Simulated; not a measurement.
# Rb3Au3Sb2, a composed functional: a self-consistent calculation at fixed positions

Program: an electronic-structure code (development build), plane waves with its own PAW datasets. The cell is a slab in vacuum. It was generated, and needn't be a real material.

## Input

Lengths are in Å, energies in eV and positions fractional. Keys for the starting density, mixing and convergence are left out.

```yaml
crystal:
  lattice:
    - [6.482836, 0.0, 0.0]
    - [0.023123, -8.183257, 0.0]
    - [0.0, 0.0, 17.20018]
  atoms:
    - { symbol: Rb, position: [0.461178, 0.463614, 0.024575] }
    - { symbol: Rb, position: [0.973135, 0.168089, 0.070292] }
    - { symbol: Rb, position: [0.472419, 0.474705, 0.269674] }
    - { symbol: Au, position: [0.2187, 0.82015, 0.166836] }
    - { symbol: Au, position: [0.451774, 0.971115, 0.027247] }
    - { symbol: Au, position: [0.718722, 0.81034, 0.167368] }
    - { symbol: Sb, position: [0.960444, 0.562361, 0.165573] }
    - { symbol: Sb, position: [0.455758, 0.067066, 0.17084] }
kpoints:
  mp_grid: { grid: [3, 3, 1], shift: [0.5, 0.5, 0.0] }
magnetization:
  spin_polarized: false
scf:
  occupations: { method: fermi_dirac, width: 0.0425 }
  lower_state_search: "off"
hamiltonian:
  pseudopotentials: { kind: paw }
  xc: { exchange: rpw86, correlation: lda }
basis:
  ecutwfc: 420
```

## Result

- Free energy: -63194.1026 eV per cell, -7899.2628 eV per atom (its zero depends on the PAW datasets)
- Energy extrapolated to zero smearing: -63194.0928 eV per cell
- Valence electrons: 114
- k-points at the start of the run: 5
- Spin: not polarised

Electrons near each atom are the smooth valence density's integral over a sphere (radii in Å: Rb 1.40, Au 1.40, Sb 1.40). The spheres may overlap, only waves up to 11 Å⁻¹ are summed, and the values aren't ionic charges.

| Atom | Electrons |
|---|---|
| Rb 1 | 7.42 |
| Rb 2 | 7.45 |
| Rb 3 | 7.44 |
| Au 4 | 17.87 |
| Au 5 | 17.78 |
| Au 6 | 17.86 |
| Sb 7 | 13.21 |
| Sb 8 | 13.25 |

Long-wave Fourier components of the smooth valence density, as its integral over the cell times exp(-iG·r), in electrons:

| h k l | d, Å | Re | Im |
|---|---|---|---|
| 0 0 1 | 17.200 | 67.0 | -75.2 |
| 0 0 2 | 8.600 | -10.9 | -67.6 |
| 0 1 0 | 8.183 | 20.1 | 25.8 |
| 0 1 1 | 7.390 | 44.2 | 3.58 |
| 0 1 -1 | 7.390 | -3.26 | 19.5 |
| 1 0 0 | 6.483 | -22.8 | -7.15 |
| 1 0 1 | 6.066 | -17.0 | 2.02 |
| 1 0 -1 | 6.066 | -12.9 | -13.1 |
| 0 1 2 | 5.928 | 33.0 | -34.8 |
| 0 1 -2 | 5.928 | -11.5 | 1.96 |
| 0 0 3 | 5.733 | -33.8 | -10.4 |
| 1 0 2 | 5.177 | -10.7 | -4.03 |
| 1 0 -2 | 5.177 | -8.39 | -3.93 |
| 1 1 0 | 5.088 | -22.7 | -4.82 |

This state isn't known to be the ground state.
